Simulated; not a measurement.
# Al2O2Cl2AuMn, r2SCAN: a self-consistent calculation at fixed positions

Program: an electronic-structure code (development build), plane waves with its own PAW datasets. The cell is a stack of two films. It was generated, and needn't be a real material.

## Input

Lengths are in Å, energies in eV and positions fractional. Keys for the starting density, mixing and convergence are left out.

```yaml
crystal:
  lattice:
    - [3.278191, 0.008148, 0.057005]
    - [0.009204, 3.649457, -0.045584]
    - [0.204504, -0.144755, 11.807274]
  atoms:
    - { symbol: Al, position: [0.217174, 0.616697, 0.417313] }
    - { symbol: Al, position: [0.700099, 0.094645, 0.290627] }
    - { symbol: O, position: [0.255324, 0.108374, 0.302385] }
    - { symbol: O, position: [0.677978, 0.635563, 0.394106] }
    - { symbol: Cl, position: [0.201916, 0.080474, 0.570457] }
    - { symbol: Cl, position: [0.767407, 0.609467, 0.137659] }
    - { symbol: Au, position: [0.48486, 0.874063, 0.774111] }
    - { symbol: Mn, position: [0.924716, 0.395222, 0.885501] }
kpoints:
  mp_grid: { grid: [6, 5, 2], shift: [0.5, 0.0, 0.5] }
magnetization:
  spin_polarized: false
scf:
  occupations: { method: fermi_dirac }
  lower_state_search: "off"
hamiltonian:
  pseudopotentials: { kind: paw }
  xc: r2scan
basis:
  ecutwfc: 500
```

## Result

- Free energy: -21453.4834 eV per cell, -2681.6854 eV per atom (its zero depends on the PAW datasets)
- Energy extrapolated to zero smearing: -21453.4337 eV per cell
- Valence electrons: 66
- k-points at the start of the run: 30
- Spin: not polarised

Electrons near each atom are the smooth valence density's integral over a sphere (radii in Å: Al 1.40, O 0.95, Cl 1.28, Au 1.40, Mn 1.40). The spheres may overlap, only waves up to 11 Å⁻¹ are summed, and the values aren't ionic charges.

| Atom | Electrons |
|---|---|
| Al 1 | 4.05 |
| Al 2 | 4.44 |
| O 3 | 6.03 |
| O 4 | 6.02 |
| Cl 5 | 6.23 |
| Cl 6 | 6.23 |
| Au 7 | 17.78 |
| Mn 8 | 13.89 |

Long-wave Fourier components of the smooth valence density, as its integral over the cell times exp(-iG·r), in electrons:

| h k l | d, Å | Re | Im |
|---|---|---|---|
| 0 0 1 | 11.799 | 2.61 | 12.5 |
| 0 0 2 | 5.900 | -15.1 | 19.2 |
| 0 0 3 | 3.933 | -11.2 | -2.85 |
| 0 1 0 | 3.649 | 1.63 | 4.11 |
| 0 1 -1 | 3.510 | -6.51 | -7.77 |
| 0 1 1 | 3.462 | -11.7 | 3.03 |
| 1 0 0 | 3.277 | -3.82 | 3.38 |
| 1 0 1 | 3.186 | 6.75 | 3.51 |
| 0 1 -2 | 3.138 | -13.7 | -0.84 |
| 1 0 -1 | 3.129 | 5.60 | 11.5 |
| 0 1 2 | 3.069 | -7.55 | -13.1 |
| 0 0 4 | 2.950 | -7.19 | -8.59 |
| 1 0 2 | 2.908 | 7.88 | 5.34 |
| 1 0 -2 | 2.823 | 16.4 | 0.76 |

This state isn't known to be the ground state.
